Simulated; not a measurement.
# Si2, HSE06: a self-consistent calculation at fixed positions

Program: an electronic-structure code (development build), plane waves with its own PAW datasets. The cell is strained, with displaced atoms. It was generated, and needn't be a real material.

## Input

Lengths are in Å, energies in eV and positions fractional. Keys for the starting density, mixing and convergence are left out.

```yaml
crystal:
  lattice:
    - [0.025688, -0.00397, 2.600344]
    - [2.426506, -2.272627, 1.327537]
    - [2.426345, 2.299486, -1.279817]
  atoms:
    - { symbol: Si, position: [0.501354, 0.843487, 0.182013] }
    - { symbol: Si, position: [0.570381, 0.134518, 0.75215] }
kpoints:
  mp_grid: { grid: [5, 3, 3], shift: [0, 0, 0] }
magnetization:
  spin_polarized: false
scf:
  occupations: { method: fermi_dirac }
hamiltonian:
  pseudopotentials: { kind: paw }
  xc: hse06
basis:
  ecutwfc: 420
```

## Result

The hybrid ran on the mesh above. Its free energy and density were then corrected to a 8×5×5 mesh, by adding the change that a PBE run showed between the two meshes.

- Free energy: -1270.1380 eV per cell, -635.0690 eV per atom (its zero depends on the PAW datasets)
- Valence electrons: 8
- k-points at the start of the run: 23
- Spin: not polarised

Electrons near each atom are the smooth valence density's integral over a sphere (radii in Å: Si 1.40). The spheres may overlap, only waves up to 11 Å⁻¹ are summed, and the values aren't ionic charges.

| Atom | Electrons |
|---|---|
| Si 1 | 4.03 |
| Si 2 | 4.03 |

Long-wave Fourier components of the smooth valence density, as its integral over the cell times exp(-iG·r), in electrons:

| h k l | d, Å | Re | Im |
|---|---|---|---|
| 0 0 1 | 3.345 | 0.68 | 0.14 |
| 0 1 0 | 3.308 | 1.74 | 0.12 |
| 0 1 1 | 2.426 | 0.77 | 0.22 |
| 1 1 0 | 2.311 | -0.37 | 0.06 |
| 0 1 -1 | 2.284 | -0.26 | 0.04 |
| 1 0 -1 | 2.273 | 0.03 | -0.01 |
| 1 1 -1 | 2.263 | 0.38 | -0.14 |
| 1 0 0 | 2.256 | -0.58 | 0.13 |
| 0 0 2 | 1.672 | 0.48 | 0.21 |
| 1 1 1 | 1.671 | 0.42 | 0.02 |
| 1 2 0 | 1.664 | -0.29 | 0.03 |
| 0 2 0 | 1.654 | 0.29 | 0.04 |
| 1 0 -2 | 1.645 | -0.40 | 0.30 |
| 1 -1 -1 | 1.634 | 0.29 | -0.16 |

This state isn't known to be the ground state.
